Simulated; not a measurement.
# In4Au2Sr2, a composed functional: a self-consistent calculation at fixed positions

Program: an electronic-structure code (development build), plane waves with its own PAW datasets. The cell is a known structure type with other elements put in, then strained and with its atoms displaced. It was generated, and needn't be a real material.

## Input

Lengths are in Å, energies in eV and positions fractional. Keys for the starting density, mixing and convergence are left out.

```yaml
crystal:
  lattice:
    - [4.919861, 0.096895, 0.157685]
    - [2.345827, -5.258712, 0.149184]
    - [-0.262499, 0.099437, -8.190779]
  atoms:
    - { symbol: In, position: [0.349291, 0.266015, 0.941498] }
    - { symbol: In, position: [0.625691, 0.734198, 0.446473] }
    - { symbol: In, position: [0.643978, 0.71844, 0.042012] }
    - { symbol: In, position: [0.370566, 0.281592, 0.560162] }
    - { symbol: Au, position: [0.800656, 0.408546, 0.747657] }
    - { symbol: Au, position: [0.204891, 0.577178, 0.245002] }
    - { symbol: Sr, position: [0.080057, 0.854545, 0.744208] }
    - { symbol: Sr, position: [0.915082, 0.158582, 0.250929] }
kpoints:
  mp_grid: { grid: [2, 2, 1], shift: [0, 0, 0] }
magnetization:
  spin_polarized: false
scf:
  occupations: { method: fermi_dirac }
hamiltonian:
  pseudopotentials: { kind: paw }
  xc: { preset: r2scan0, exx: 0.38 }
basis:
  ecutwfc: 500
```

## Result

The hybrid ran on the mesh above. Its free energy and density were then corrected to a 4×4×3 mesh, by adding the change that an r2SCAN run showed between the two meshes.

- Free energy: -55878.4956 eV per cell, -6984.8120 eV per atom (its zero depends on the PAW datasets)
- Valence electrons: 110
- k-points at the start of the run: 4
- Spin: not polarised

Electrons near each atom are the smooth valence density's integral over a sphere (radii in Å: In 1.40, Au 1.40, Sr 1.40). The spheres may overlap, only waves up to 11 Å⁻¹ are summed, and the values aren't ionic charges.

| Atom | Electrons |
|---|---|
| In 1 | 11.43 |
| In 2 | 11.41 |
| In 3 | 11.41 |
| In 4 | 11.44 |
| Au 5 | 17.90 |
| Au 6 | 17.86 |
| Sr 7 | 8.02 |
| Sr 8 | 7.99 |

Long-wave Fourier components of the smooth valence density, as its integral over the cell times exp(-iG·r), in electrons:

| h k l | d, Å | Re | Im |
|---|---|---|---|
| 0 0 1 | 8.176 | 0.23 | 1.64 |
| 0 1 0 | 5.303 | -25.7 | -1.61 |
| 1 0 0 | 4.529 | -5.28 | -0.40 |
| 0 1 -1 | 4.505 | -18.0 | -0.83 |
| 0 1 1 | 4.394 | 16.9 | 0.98 |
| 1 1 0 | 4.385 | -7.04 | -0.63 |
| 0 0 2 | 4.088 | -12.0 | -0.73 |
| 1 0 -1 | 4.045 | 13.6 | -0.41 |
| 1 1 -1 | 3.980 | -15.6 | -0.75 |
| 1 0 1 | 3.883 | -10.8 | -0.55 |
| 1 1 1 | 3.757 | 11.5 | -0.81 |
| 0 1 -2 | 3.281 | 12.8 | 0.95 |
| 0 1 2 | 3.196 | 11.5 | 4.25 |
| 1 0 -2 | 3.110 | -30.7 | 1.74 |

This state isn't known to be the ground state.
